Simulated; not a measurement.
# Ta2O5, PBEsol: a self-consistent calculation at fixed positions

Program: an electronic-structure code (development build), plane waves with its own PAW datasets. The cell is strained, with displaced atoms. It was generated, and needn't be a real material.

## Input

Lengths are in Å, energies in eV and positions fractional. Keys for the starting density, mixing and convergence are left out.

```yaml
crystal:
  lattice:
    - [2.69594696, 2.42347101, 0.00598732]
    - [2.6860574, -2.41247423, 0.00719249]
    - [1.86905778, 0.00527371, -5.67530893]
  atoms:
    - { symbol: Ta, position: [0.22500584, 0.20790746, 0.73624175] }
    - { symbol: Ta, position: [0.78798283, 0.79121889, 0.25455203] }
    - { symbol: O, position: [0.3258528, 0.03452557, 0.08123312] }
    - { symbol: O, position: [0.02778188, 0.66046205, 0.92672979] }
    - { symbol: O, position: [0.71153101, 0.38323017, 0.70085061] }
    - { symbol: O, position: [0.60432988, 0.17268908, 0.36264629] }
    - { symbol: O, position: [0.16758615, 0.83108658, 0.50881338] }
kpoints:
  mp_grid: { grid: [5, 5, 3], shift: [0.0, 0.5, 0.0] }
magnetization:
  spin_polarized: false
scf:
  occupations: { method: fermi_dirac }
  lower_state_search: "off"
hamiltonian:
  pseudopotentials: { kind: paw }
  xc: pbesol
basis:
  ecutwfc: 420
```

## Result

- Free energy: -22418.5327 eV per cell, -3202.6475 eV per atom (its zero depends on the PAW datasets)
- Energy extrapolated to zero smearing: -22418.5317 eV per cell
- Valence electrons: 56
- k-points at the start of the run: 38
- Spin: not polarised

Electrons near each atom are the smooth valence density's integral over a sphere (radii in Å: Ta 1.40, O 0.95). The spheres may overlap, only waves up to 11 Å⁻¹ are summed, and the values aren't ionic charges.

| Atom | Electrons |
|---|---|
| Ta 1 | 11.59 |
| Ta 2 | 11.92 |
| O 3 | 5.70 |
| O 4 | 5.72 |
| O 5 | 5.83 |
| O 6 | 5.97 |
| O 7 | 5.67 |

Long-wave Fourier components of the smooth valence density, as its integral over the cell times exp(-iG·r), in electrons:

| h k l | d, Å | Re | Im |
|---|---|---|---|
| 0 0 1 | 5.680 | -2.14 | 1.16 |
| 1 0 0 | 3.521 | 2.92 | -1.83 |
| 0 1 0 | 3.508 | 7.08 | -0.16 |
| 1 0 1 | 3.329 | 12.7 | 1.26 |
| 0 1 1 | 3.316 | 9.82 | -5.69 |
| 0 0 2 | 2.840 | -6.96 | 0.32 |
| 1 0 -1 | 2.741 | -5.73 | -6.95 |
| 0 1 -1 | 2.736 | -9.78 | 9.80 |
| 1 1 1 | 2.662 | -1.86 | 2.21 |
| 1 1 0 | 2.558 | -5.42 | 2.80 |
| 1 0 2 | 2.486 | -1.61 | -7.39 |
| 0 1 2 | 2.480 | -0.21 | 5.97 |
| 1 -1 0 | 2.418 | -0.96 | -15.1 |
| 1 1 2 | 2.286 | -3.11 | 1.18 |

This state isn't known to be the ground state.
